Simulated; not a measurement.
# AsMgAg, PBEsol: a self-consistent calculation at fixed positions

Program: an electronic-structure code (development build), plane waves with its own PAW datasets. The cell is a crystal's, with a point defect. It was generated, and needn't be a real material.

## Input

Lengths are in Å, energies in eV and positions fractional. Keys for the starting density, mixing and convergence are left out.

```yaml
crystal:
  lattice:
    - [-0.056759, 3.110801, 3.106858]
    - [3.023322, 0.002867, 3.047233]
    - [3.055907, 3.083761, -0.029718]
  atoms:
    - { symbol: As, position: [0.19612, 0.23494, 0.278301] }
    - { symbol: Mg, position: [0.045533, 0.993775, 0.996193] }
    - { symbol: Ag, position: [0.386331, 0.521076, 0.549453] }
kpoints:
  mp_grid: { grid: [5, 5, 5], shift: [0.0, 0.5, 0.0] }
magnetization:
  spin_polarized: false
scf:
  occupations: { method: fermi_dirac }
  lower_state_search: "off"
hamiltonian:
  pseudopotentials: { kind: paw }
  xc: pbesol
basis:
  ecutwfc: 420
```

## Result

- Free energy: -14247.7493 eV per cell, -4749.2498 eV per atom (its zero depends on the PAW datasets)
- Energy extrapolated to zero smearing: -14247.7486 eV per cell
- Valence electrons: 44
- k-points at the start of the run: 63
- Spin: not polarised

Electrons near each atom are the smooth valence density's integral over a sphere (radii in Å: As 1.40, Mg 1.40, Ag 1.40). The spheres may overlap, only waves up to 11 Å⁻¹ are summed, and the values aren't ionic charges.

| Atom | Electrons |
|---|---|
| As 1 | 14.35 |
| Mg 2 | 9.13 |
| Ag 3 | 18.22 |

Long-wave Fourier components of the smooth valence density, as the integral over the cell of the density times exp(-iG·r), in electrons:

| h k l | d, Å | Re | Im |
|---|---|---|---|
| 1 0 0 | 3.618 | 0.37 | -22.1 |
| 0 0 1 | 3.576 | -7.84 | -6.54 |
| 1 1 1 | 3.530 | -8.97 | 5.32 |
| 0 1 0 | 3.526 | -5.28 | -8.93 |
| 1 0 1 | 3.096 | 8.58 | 1.54 |
| 1 1 0 | 3.091 | 8.33 | 0.97 |
| 0 1 1 | 3.067 | 8.46 | -4.20 |
| 1 0 -1 | 2.209 | 17.5 | 10.1 |
| 2 1 1 | 2.198 | 16.9 | 9.23 |
| 1 -1 0 | 2.187 | 19.5 | 6.95 |
| 0 1 -1 | 2.177 | 22.6 | 3.82 |
| 1 1 2 | 2.171 | 22.8 | -0.96 |
| 1 2 1 | 2.146 | 22.1 | 2.78 |
| 2 1 0 | 1.884 | -1.96 | -5.48 |

This state isn't known to be the ground state.
